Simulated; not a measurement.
# N7Be4Si4, PBE: a self-consistent calculation at fixed positions

Program: an electronic-structure code (development build), plane waves with its own PAW datasets. The cell is a crystal's, with a point defect. It was generated, and needn't be a real material.

## Input

Lengths are in Å, energies in eV and positions fractional. Keys for the starting density, mixing and convergence are left out.

```yaml
crystal:
  lattice:
    - [4.830509, -0.04101, -0.007726]
    - [-0.047355, 5.597372, 0.002986]
    - [-0.007255, 0.002428, 4.582169]
  atoms:
    - { symbol: "N", position: [0.08292, 0.121123, 0.385666] }
    - { symbol: "N", position: [0.911662, 0.875114, 0.862738] }
    - { symbol: "N", position: [0.405931, 0.624828, 0.873676] }
    - { symbol: "N", position: [0.583779, 0.377564, 0.3855] }
    - { symbol: Be, position: [0.066614, 0.610046, 0.002574] }
    - { symbol: Be, position: [0.915654, 0.387958, 0.504027] }
    - { symbol: Be, position: [0.423296, 0.12519, 0.489411] }
    - { symbol: Be, position: [0.582197, 0.88833, 0.993411] }
    - { symbol: "N", position: [0.071295, 0.630695, 0.388265] }
    - { symbol: "N", position: [0.423262, 0.130389, 0.891305] }
    - { symbol: "N", position: [0.578192, 0.882717, 0.401817] }
    - { symbol: Si, position: [0.089333, 0.129718, 0.994847] }
    - { symbol: Si, position: [0.933573, 0.87359, 0.490297] }
    - { symbol: Si, position: [0.416114, 0.627674, 0.503536] }
    - { symbol: Si, position: [0.597013, 0.377793, 0.987827] }
kpoints:
  mp_grid: { grid: [4, 3, 4], shift: [0.5, 0.0, 0.0] }
magnetization:
  spin_polarized: false
scf:
  occupations: { method: gaussian, width: 0.0158 }
  lower_state_search: "off"
hamiltonian:
  pseudopotentials: { kind: paw }
  xc: pbe
basis:
  ecutwfc: 420
```

## Result

- Free energy: -5613.8575 eV per cell, -374.2572 eV per atom (its zero depends on the PAW datasets)
- Energy extrapolated to zero smearing: -5613.8568 eV per cell
- Valence electrons: 59
- k-points at the start of the run: 24
- Spin: not polarised

Electrons near each atom are the smooth valence density's integral over a sphere (radii in Å: N 1.02, Be 1.31, Si 1.40). The spheres may overlap, only waves up to 11 Å⁻¹ are summed, and the values aren't ionic charges.

| Atom | Electrons |
|---|---|
| N 1 | 5.38 |
| N 2 | 5.33 |
| N 3 | 5.34 |
| N 4 | 5.33 |
| Be 5 | 2.92 |
| Be 6 | 3.30 |
| Be 7 | 3.96 |
| Be 8 | 3.61 |
| N 9 | 5.47 |
| N 10 | 5.43 |
| N 11 | 5.38 |
| Si 12 | 5.16 |
| Si 13 | 6.66 |
| Si 14 | 6.13 |
| Si 15 | 5.15 |

Long-wave Fourier components of the smooth valence density, as its integral over the cell times exp(-iG·r), in electrons:

| h k l | d, Å | Re | Im |
|---|---|---|---|
| 0 1 0 | 5.597 | 3.26 | 3.08 |
| 1 0 0 | 4.830 | -3.52 | -1.86 |
| 0 0 1 | 4.582 | -4.03 | -1.66 |
| 1 -1 0 | 3.688 | 4.97 | -1.73 |
| 1 1 0 | 3.626 | 2.52 | 4.03 |
| 0 1 1 | 3.547 | -0.87 | 0.72 |
| 0 1 -1 | 3.544 | 3.77 | -2.58 |
| 1 0 -1 | 3.329 | -3.49 | 0.79 |
| 1 0 1 | 3.319 | -1.46 | -3.74 |
| 1 -1 -1 | 2.877 | 2.38 | -3.29 |
| 1 -1 1 | 2.869 | 1.65 | 1.44 |
| 1 1 -1 | 2.846 | 3.01 | 0.99 |
| 1 1 1 | 2.841 | -2.20 | 2.60 |
| 0 2 0 | 2.798 | 0.31 | -3.33 |

This state isn't known to be the ground state.
